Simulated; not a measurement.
# SnOYb3, PBE +U: a self-consistent calculation at fixed positions

Program: an electronic-structure code (development build), plane waves with its own PAW datasets. The cell is strained, with displaced atoms. It was generated, and needn't be a real material.

## Input

Lengths are in Å, energies in eV and positions fractional. Keys for the starting density, mixing and convergence are left out.

```yaml
crystal:
  lattice:
    - [4.702683, -0.058569, -0.035299]
    - [-0.058569, 5.071216, 0.110784]
    - [-0.035299, 0.110784, 4.958769]
  atoms:
    - { symbol: Sn, position: [0.017693, 0.981008, 0.012402] }
    - { symbol: O, position: [0.465861, 0.519614, 0.479308] }
    - { symbol: Yb, position: [0.988178, 0.500635, 0.554603] }
    - { symbol: Yb, position: [0.450426, 0.005963, 0.44945] }
    - { symbol: Yb, position: [0.528139, 0.544554, 0.97699] }
kpoints:
  mp_grid: { grid: [4, 4, 4], shift: [0.0, 0.0, 0.0] }
magnetization:
  spin_polarized: true
  magnetic_field: -16.29
scf:
  occupations: { method: fermi_dirac, width: 0.0705 }
hamiltonian:
  pseudopotentials: { kind: paw }
  xc: pbe
  hubbard:
    projectors: all-electron-ortho-atomic
    sites:
      - { species: Yb, l: f, u_eff: 5.31 }
      - { species: O, l: p, u_eff: 2.66 }
basis:
  ecutwfc: 420
```

## Result

- Free energy: -47978.9199 eV per cell, -9595.7840 eV per atom (its zero depends on the PAW datasets)
- Energy extrapolated to zero smearing: -47978.9164 eV per cell
- Valence electrons: 92
- k-points at the start of the run: 36
- Spin: collinear, with every site's spin moment under 0.01 μB

Electrons near each atom are the smooth valence density's integral over a sphere (radii in Å: Sn 1.40, O 0.95, Yb 1.40). The spheres may overlap, only waves up to 11 Å⁻¹ are summed, and the values aren't ionic charges.

| Atom | Electrons |
|---|---|
| Sn 1 | 12.35 |
| O 2 | 5.68 |
| Yb 3 | 22.20 |
| Yb 4 | 22.15 |
| Yb 5 | 22.16 |

Long-wave Fourier components of the smooth valence density, as its integral over the cell times exp(-iG·r), in electrons:

| h k l | d, Å | Re | Im |
|---|---|---|---|
| 0 1 0 | 5.066 | -13.8 | 7.06 |
| 0 0 1 | 4.955 | -12.5 | 1.85 |
| 1 0 0 | 4.701 | -13.1 | -3.53 |
| 0 1 1 | 3.623 | -3.87 | -8.36 |
| 1 -1 0 | 3.487 | -3.18 | -6.15 |
| 0 1 -1 | 3.467 | -2.37 | 20.1 |
| 1 0 -1 | 3.434 | -1.28 | -1.59 |
| 1 1 0 | 3.406 | -4.89 | -13.3 |
| 1 0 1 | 3.387 | -6.97 | 15.6 |
| 1 -1 -1 | 2.908 | 50.7 | 4.35 |
| 1 1 1 | 2.833 | 47.2 | -1.82 |
| 1 -1 1 | 2.799 | 46.5 | 5.24 |
| 1 1 -1 | 2.782 | 46.5 | -2.46 |
| 0 2 0 | 2.533 | 52.8 | -8.48 |

This state isn't known to be the ground state.
